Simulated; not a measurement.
# La2SO2, r2SCAN: a self-consistent calculation at fixed positions

Program: an electronic-structure code (development build), plane waves with its own PAW datasets. The cell is a known structure type with other elements put in, then strained and with its atoms displaced. It was generated, and needn't be a real material.

## Input

Lengths are in Å, energies in eV and positions fractional. Keys for the starting density, mixing and convergence are left out.

```yaml
crystal:
  lattice:
    - [2.010385, 3.48251, 1.3e-05]
    - [-2.010553, 3.482606, 8.6e-05]
    - [-0.000125, 9.9e-05, 6.952187]
  atoms:
    - { symbol: La, position: [0.357177, 0.343417, 0.289231] }
    - { symbol: La, position: [0.641133, 0.699933, 0.7073] }
    - { symbol: S, position: [0.009371, 0.007661, 0.010292] }
    - { symbol: O, position: [0.315322, 0.338514, 0.644542] }
    - { symbol: O, position: [0.664431, 0.670344, 0.361243] }
kpoints:
  mp_grid: { grid: [5, 5, 3], shift: [0.0, 0.0, 0.5] }
magnetization:
  spin_polarized: false
scf:
  occupations: { method: fermi_dirac }
  lower_state_search: "off"
hamiltonian:
  pseudopotentials: { kind: paw }
  xc: r2scan
basis:
  ecutwfc: 500
```

## Result

- Free energy: -14584.0415 eV per cell, -2916.8083 eV per atom (its zero depends on the PAW datasets)
- Energy extrapolated to zero smearing: -14584.0415 eV per cell
- Valence electrons: 40
- k-points at the start of the run: 38
- Spin: not polarised

Electrons near each atom are the smooth valence density's integral over a sphere (radii in Å: La 1.40, S 1.32, O 0.95). The spheres may overlap, only waves up to 11 Å⁻¹ are summed, and the values aren't ionic charges.

| Atom | Electrons |
|---|---|
| La 1 | 8.27 |
| La 2 | 8.27 |
| S 3 | 5.40 |
| O 4 | 5.74 |
| O 5 | 5.75 |

Long-wave Fourier components of the smooth valence density, as the integral over the cell of the density times exp(-iG·r), in electrons:

| h k l | d, Å | Re | Im |
|---|---|---|---|
| 0 0 1 | 6.952 | -6.37 | -0.27 |
| 1 1 0 | 3.483 | -6.36 | 0.00 |
| 0 1 0 | 3.482 | -6.09 | 0.57 |
| 1 0 0 | 3.482 | -7.58 | -0.54 |
| 0 0 2 | 3.476 | -7.44 | -0.55 |
| 1 1 1 | 3.114 | 8.33 | -1.55 |
| 1 1 -1 | 3.114 | 5.81 | 1.33 |
| 0 1 1 | 3.114 | 5.78 | 0.06 |
| 0 1 -1 | 3.114 | 7.96 | -1.14 |
| 1 0 -1 | 3.114 | 7.01 | -0.32 |
| 1 0 1 | 3.114 | 7.07 | -0.02 |
| 1 1 2 | 2.460 | 8.50 | -0.36 |
| 0 1 2 | 2.460 | 0.31 | -0.44 |
| 1 1 -2 | 2.460 | 0.51 | -1.04 |

This state isn't known to be the ground state.
